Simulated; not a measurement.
# N2Fe2, HSE06: a self-consistent calculation at fixed positions

Program: an electronic-structure code (development build), plane waves with its own PAW datasets. The cell is a known structure type with other elements put in, at an estimated volume. It was generated, and needn't be a real material.

## Input

Lengths are in Å, energies in eV and positions fractional. Keys for the starting density, mixing and convergence are left out.

```yaml
crystal:
  lattice:
    - [2.760909, 0.0, 0.0]
    - [-1.380455, 2.39102, 0.0]
    - [0.0, 0.0, 5.153325]
  atoms:
    - { symbol: "N", position: [0.0, 0.0, 0.0] }
    - { symbol: "N", position: [0.0, 0.0, 0.5] }
    - { symbol: Fe, position: [0.3333, 0.6667, 0.25], spin: 4.0 }
    - { symbol: Fe, position: [0.6666, 0.3333, 0.75], spin: -4.0 }
kpoints:
  mp_grid: { grid: [7, 7, 4], shift: [0, 0, 0] }
magnetization:
  spin_polarized: true
scf:
  occupations: { method: fermi_dirac, width: 0.0343 }
hamiltonian:
  pseudopotentials: { kind: paw }
  xc: hse06
basis:
  ecutwfc: 420
```

## Result

- Free energy: -9724.5106 eV per cell, -2431.1277 eV per atom (its zero depends on the PAW datasets)
- Energy extrapolated to zero smearing: -9724.5106 eV per cell
- Valence electrons: 42
- k-points at the start of the run: 75
- Spin: collinear
- Total spin moment of the cell: about 0.0 μB

Electrons near each atom are the smooth valence density's integral over a sphere (radii in Å: N 1.02, Fe 1.40). The spheres may overlap, only waves up to 11 Å⁻¹ are summed, and the values aren't ionic charges. The spin moments are the program's own, from other spheres that don't overlap.

| Atom | Electrons | Spin moment, μB |
|---|---|---|
| N 1 | 5.09 | 0.00 |
| N 2 | 5.09 | 0.00 |
| Fe 3 | 16.20 | 3.62 |
| Fe 4 | 16.20 | -3.62 |

Long-wave Fourier components of the smooth valence density, as the integral over the cell of the density times exp(-iG·r), in electrons:

| h k l | d, Å | Re | Im |
|---|---|---|---|
| 0 0 2 | 2.577 | -14.4 | 0.00 |
| 0 1 0 | 2.391 | -4.16 | 0.00 |
| 1 -1 0 | 2.391 | -4.17 | 0.00 |
| 1 0 0 | 2.391 | -4.17 | 0.00 |
| 0 1 1 | 2.169 | 15.6 | 0.00 |
| 0 1 -1 | 2.169 | -15.6 | 0.00 |
| 1 -1 1 | 2.169 | 15.6 | 0.00 |
| 1 -1 -1 | 2.169 | -15.6 | 0.00 |
| 1 0 1 | 2.169 | -15.6 | 0.00 |
| 1 0 -1 | 2.169 | 15.6 | 0.00 |
| 0 1 2 | 1.753 | 10.4 | 0.00 |
| 0 1 -2 | 1.753 | 10.4 | 0.00 |
| 1 -1 2 | 1.753 | 10.4 | 0.00 |
| 1 -1 -2 | 1.753 | 10.4 | 0.00 |

This state isn't known to be the ground state. A hybrid can settle in a wrong state on a partly filled d or f shell, so these values are doubtful.
